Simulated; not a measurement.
# SrCd2Sb2, r2SCAN: a self-consistent calculation at fixed positions

Program: an electronic-structure code (development build), plane waves with its own PAW datasets. The cell is disordered. It was generated, and needn't be a real material.

## Input

Lengths are in Å, energies in eV and positions fractional. Keys for the starting density, mixing and convergence are left out.

```yaml
crystal:
  lattice:
    - [5.930269, -0.365601, 0.701225]
    - [-0.230676, 5.287622, 0.981414]
    - [-0.038466, 0.893071, 5.672308]
  atoms:
    - { symbol: Sr, position: [0.095129, 0.315027, 0.974034] }
    - { symbol: Cd, position: [0.337325, 0.616503, 0.358115] }
    - { symbol: Cd, position: [0.578573, 0.025055, 0.857686] }
    - { symbol: Sb, position: [0.822592, 0.511049, 0.426526] }
    - { symbol: Sb, position: [0.038524, 0.947781, 0.59507] }
kpoints:
  mp_grid: { grid: [3, 4, 4], shift: [0.0, 0.5, 0.5] }
magnetization:
  spin_polarized: false
scf:
  occupations: { method: fermi_dirac }
  lower_state_search: "off"
hamiltonian:
  pseudopotentials: { kind: paw }
  xc: r2scan
basis:
  ecutwfc: 500
```

## Result

- Free energy: -33090.5431 eV per cell, -6618.1086 eV per atom (its zero depends on the PAW datasets)
- Energy extrapolated to zero smearing: -33090.5012 eV per cell
- Valence electrons: 80
- k-points at the start of the run: 24
- Spin: not polarised

Electrons near each atom are the smooth valence density's integral over a sphere (radii in Å: Sr 1.40, Cd 1.40, Sb 1.40). The spheres may overlap, only waves up to 11 Å⁻¹ are summed, and the values aren't ionic charges.

| Atom | Electrons |
|---|---|
| Sr 1 | 7.99 |
| Cd 2 | 18.66 |
| Cd 3 | 18.65 |
| Sb 4 | 13.02 |
| Sb 5 | 13.07 |

Long-wave Fourier components of the smooth valence density, as its integral over the cell times exp(-iG·r), in electrons:

| h k l | d, Å | Re | Im |
|---|---|---|---|
| 1 0 0 | 5.909 | -0.47 | -2.67 |
| 0 0 1 | 5.365 | -14.2 | 2.67 |
| 0 1 0 | 5.037 | 0.81 | 7.02 |
| 0 1 1 | 4.532 | 26.4 | 14.9 |
| 1 0 1 | 4.269 | -22.1 | 3.43 |
| 1 -1 0 | 4.087 | -11.6 | 10.7 |
| 1 0 -1 | 3.730 | -1.54 | 3.09 |
| 1 1 0 | 3.622 | 2.77 | 2.37 |
| 1 1 1 | 3.603 | -32.7 | -5.95 |
| 1 -1 -1 | 3.589 | -15.5 | 14.3 |
| 0 1 -1 | 3.168 | 6.00 | -42.0 |
| 1 -1 1 | 2.994 | -3.59 | 7.90 |
| 2 0 0 | 2.954 | 5.44 | -0.69 |
| 0 1 2 | 2.801 | -7.42 | -14.9 |

This state isn't known to be the ground state.
